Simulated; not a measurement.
# Yb4Au4Sb4, PBE: a self-consistent calculation at fixed positions

Program: an electronic-structure code (development build), plane waves with its own PAW datasets. The cell matches entry 1510287 of the Crystallography Open Database, at 1.019 times its volume per atom.

## Input

Lengths are in Å, energies in eV and positions fractional. Keys for the starting density, mixing and convergence are left out.

```yaml
crystal:
  lattice:
    - [4.48057053, 0.0, 8.04630759]
    - [-2.24028527, 3.88029284, 0.0]
    - [4.48057053, 0.0, -8.04630759]
  atoms:
    - { symbol: Yb, position: [0.125, 0.0, 0.875] }
    - { symbol: Yb, position: [0.625, 0.0, 0.375] }
    - { symbol: Yb, position: [0.375, 0.0, 0.625] }
    - { symbol: Yb, position: [0.875, 0.0, 0.125] }
    - { symbol: Au, position: [0.18865, 0.6667, 0.14465] }
    - { symbol: Au, position: [0.68865, 0.6667, 0.64465] }
    - { symbol: Au, position: [0.1053, 0.3333, 0.5613] }
    - { symbol: Au, position: [0.6053, 0.3333, 0.0613] }
    - { symbol: Sb, position: [0.40665, 0.6667, 0.92665] }
    - { symbol: Sb, position: [0.90665, 0.6667, 0.42665] }
    - { symbol: Sb, position: [0.3233, 0.3333, 0.3433] }
    - { symbol: Sb, position: [0.8233, 0.3333, 0.8433] }
kpoints:
  mp_grid: { grid: [3, 5, 3], shift: [0.5, 0.0, 0.5] }
magnetization:
  spin_polarized: true
scf:
  occupations: { method: methfessel_paxton, width: 0.026 }
hamiltonian:
  pseudopotentials: { kind: paw }
  xc: pbe
basis:
  ecutwfc: 420
```

## Result

- Free energy: -133723.7975 eV per cell, -11143.6498 eV per atom (its zero depends on the PAW datasets)
- Energy extrapolated to zero smearing: -133723.7974 eV per cell
- Valence electrons: 232
- k-points at the start of the run: 23
- Spin: collinear, with every site's spin moment under 0.01 μB

Electrons near each atom are the smooth valence density's integral over a sphere (radii in Å: Yb 1.40, Au 1.40, Sb 1.40). The spheres may overlap, only waves up to 11 Å⁻¹ are summed, and the values aren't ionic charges.

| Atom | Electrons |
|---|---|
| Yb 1 | 22.07 |
| Yb 2 | 22.07 |
| Yb 3 | 22.07 |
| Yb 4 | 22.07 |
| Au 5 | 18.05 |
| Au 6 | 18.05 |
| Au 7 | 18.05 |
| Au 8 | 18.05 |
| Sb 9 | 13.36 |
| Sb 10 | 13.36 |
| Sb 11 | 13.36 |
| Sb 12 | 13.36 |

Long-wave Fourier components of the smooth valence density, as its integral over the cell times exp(-iG·r), in electrons:

| h k l | d, Å | Re | Im |
|---|---|---|---|
| 2 0 -2 | 4.023 | 15.0 | -19.4 |
| 0 1 0 | 3.880 | 25.2 | 0.00 |
| 1 -1 1 | 3.880 | 25.2 | -0.02 |
| 1 0 1 | 3.880 | 25.2 | -0.02 |
| 1 1 -1 | 3.495 | 16.9 | 9.64 |
| 1 -1 -1 | 3.495 | -16.9 | -9.64 |
| 0 1 -2 | 3.495 | -16.9 | -9.63 |
| 2 -1 0 | 3.495 | 16.9 | 9.64 |
| 0 0 2 | 3.495 | 16.9 | -9.63 |
| 2 0 0 | 3.495 | -16.9 | -9.64 |
| 2 1 -2 | 2.793 | -97.7 | 7.25 |
| 2 -1 -2 | 2.793 | -97.7 | 7.25 |
| 1 1 -3 | 2.793 | -97.7 | 7.26 |
| 3 -1 -1 | 2.793 | -97.7 | 7.24 |

This state isn't known to be the ground state.
